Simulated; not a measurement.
# V2Ca2N2Cl4PtK2, PBE: a self-consistent calculation at fixed positions

Program: an electronic-structure code (development build), plane waves with its own PAW datasets. The cell is a stack of two films. It was generated, and needn't be a real material.

## Input

Lengths are in Å, energies in eV and positions fractional. Keys for the starting density, mixing and convergence are left out.

```yaml
crystal:
  lattice:
    - [3.756968, -0.012095, -0.051945]
    - [0.022818, -7.170778, -0.074611]
    - [-0.151902, 0.115655, 11.451182]
  atoms:
    - { symbol: V, position: [0.320181, 0.316194, 0.076005], spin: 2.0 }
    - { symbol: V, position: [0.773633, 0.155589, 0.214556], spin: 2.0 }
    - { symbol: Ca, position: [0.28084, 0.905121, 0.076363] }
    - { symbol: Ca, position: [0.786323, 0.605224, 0.222846] }
    - { symbol: "N", position: [0.248315, 0.553798, 0.060638] }
    - { symbol: "N", position: [0.745149, 0.921811, 0.208684] }
    - { symbol: Cl, position: [0.622112, 0.17558, 0.901331] }
    - { symbol: Cl, position: [0.649972, 0.156222, 0.572426] }
    - { symbol: Cl, position: [0.627078, 0.706204, 0.577524] }
    - { symbol: Cl, position: [0.637647, 0.712468, 0.885476] }
    - { symbol: Pt, position: [0.642441, 0.936652, 0.739373] }
    - { symbol: K, position: [0.134345, 0.444296, 0.725265] }
    - { symbol: K, position: [0.145711, 0.927887, 0.398818] }
kpoints:
  mp_grid: { grid: [5, 3, 2], shift: [0.0, 0.5, 0.5] }
magnetization:
  spin_polarized: true
scf:
  occupations: { method: fermi_dirac, width: 0.0306 }
hamiltonian:
  pseudopotentials: { kind: paw }
  xc: pbe
basis:
  ecutwfc: 420
```

## Result

- Free energy: -30150.8473 eV per cell, -2319.2959 eV per atom (its zero depends on the PAW datasets)
- Energy extrapolated to zero smearing: -30150.8410 eV per cell
- Valence electrons: 120
- k-points at the start of the run: 15
- Spin: collinear
- Total spin moment of the cell: about 1.2 μB

Electrons near each atom are the smooth valence density's integral over a sphere (radii in Å: V 1.40, Ca 1.40, N 1.02, Cl 1.28, Pt 1.40, K 1.40). The spheres may overlap, only waves up to 11 Å⁻¹ are summed, and the values aren't ionic charges. The spin moments are the program's own, from other spheres that don't overlap.

| Atom | Electrons | Spin moment, μB |
|---|---|---|
| V 1 | 12.60 | -0.47 |
| V 2 | 12.77 | 0.96 |
| Ca 3 | 8.59 | 0.02 |
| Ca 4 | 8.53 | 0.02 |
| N 5 | 4.79 | 0.11 |
| N 6 | 5.05 | -0.06 |
| Cl 7 | 6.23 | -0.01 |
| Cl 8 | 6.21 | -0.01 |
| Cl 9 | 6.22 | -0.04 |
| Cl 10 | 6.26 | -0.01 |
| Pt 11 | 16.83 | -0.19 |
| K 12 | 7.82 | 0.00 |
| K 13 | 7.89 | 0.01 |

Long-wave Fourier components of the smooth valence density, as its integral over the cell times exp(-iG·r), in electrons:

| h k l | d, Å | Re | Im |
|---|---|---|---|
| 0 0 1 | 11.446 | 18.9 | -3.12 |
| 0 1 0 | 7.170 | 19.8 | 1.73 |
| 0 1 -1 | 6.133 | 0.69 | -9.24 |
| 0 1 1 | 6.021 | -13.8 | -5.83 |
| 0 0 2 | 5.723 | -18.0 | -24.7 |
| 0 1 -2 | 4.518 | -1.56 | -7.94 |
| 0 1 2 | 4.429 | -16.2 | 1.26 |
| 0 0 3 | 3.815 | -6.88 | -10.1 |
| 1 0 0 | 3.756 | -14.9 | 14.9 |
| 1 0 -1 | 3.598 | -2.32 | 2.68 |
| 0 2 0 | 3.585 | 4.42 | 4.52 |
| 1 0 1 | 3.541 | -10.8 | -21.8 |
| 0 2 -1 | 3.441 | 4.91 | -1.49 |
| 0 2 1 | 3.401 | -14.4 | 8.06 |

This state isn't known to be the ground state.
